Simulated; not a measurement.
# NbRe3, PBEsol: a self-consistent calculation at fixed positions

Program: an electronic-structure code (development build), plane waves with its own PAW datasets. The cell is a known structure type with other elements put in, then strained and with its atoms displaced. It was generated, and needn't be a real material.

## Input

Lengths are in Å, energies in eV and positions fractional. Keys for the starting density, mixing and convergence are left out.

```yaml
crystal:
  lattice:
    - [3.675044, 0.013713, 0.050107]
    - [0.013713, 3.893491, 0.066109]
    - [0.050107, 0.066109, 3.696837]
  atoms:
    - { symbol: Nb, position: [0.989157, 0.009293, 0.992718] }
    - { symbol: Re, position: [0.996922, 0.494618, 0.504204] }
    - { symbol: Re, position: [0.490963, 0.970109, 0.49939] }
    - { symbol: Re, position: [0.48918, 0.498984, 0.998128] }
kpoints:
  mp_grid: { grid: [5, 5, 5], shift: [0.5, 0.5, 0.5] }
magnetization:
  spin_polarized: false
scf:
  occupations: { method: fermi_dirac }
  lower_state_search: "off"
hamiltonian:
  pseudopotentials: { kind: paw }
  xc: pbesol
basis:
  ecutwfc: 420
```

## Result

- Free energy: -36704.9477 eV per cell, -9176.2369 eV per atom (its zero depends on the PAW datasets)
- Energy extrapolated to zero smearing: -36704.8903 eV per cell
- Valence electrons: 58
- k-points at the start of the run: 63
- Spin: not polarised

Electrons near each atom are the smooth valence density's integral over a sphere (radii in Å: Nb 1.40, Re 1.40). The spheres may overlap, only waves up to 11 Å⁻¹ are summed, and the values aren't ionic charges.

| Atom | Electrons |
|---|---|
| Nb 1 | 12.34 |
| Re 2 | 14.46 |
| Re 3 | 14.46 |
| Re 4 | 14.46 |

Long-wave Fourier components of the smooth valence density, as its integral over the cell times exp(-iG·r), in electrons:

| h k l | d, Å | Re | Im |
|---|---|---|---|
| 0 1 0 | 3.892 | -1.83 | 1.02 |
| 0 0 1 | 3.694 | -1.61 | 0.74 |
| 1 0 0 | 3.674 | -1.58 | -0.48 |
| 0 1 1 | 2.727 | -1.15 | -1.60 |
| 1 1 0 | 2.680 | -1.05 | -1.57 |
| 1 -1 0 | 2.663 | -1.25 | 2.28 |
| 1 0 1 | 2.641 | -1.28 | 0.59 |
| 0 1 -1 | 2.634 | -1.17 | -1.47 |
| 1 0 -1 | 2.571 | -1.21 | -0.21 |
| 1 1 1 | 2.216 | 20.7 | 2.21 |
| 1 -1 -1 | 2.164 | 20.0 | -0.03 |
| 1 -1 1 | 2.156 | 19.8 | 0.24 |
| 1 1 -1 | 2.126 | 19.2 | 1.78 |
| 0 2 0 | 1.946 | 16.0 | 1.53 |

This state isn't known to be the ground state.
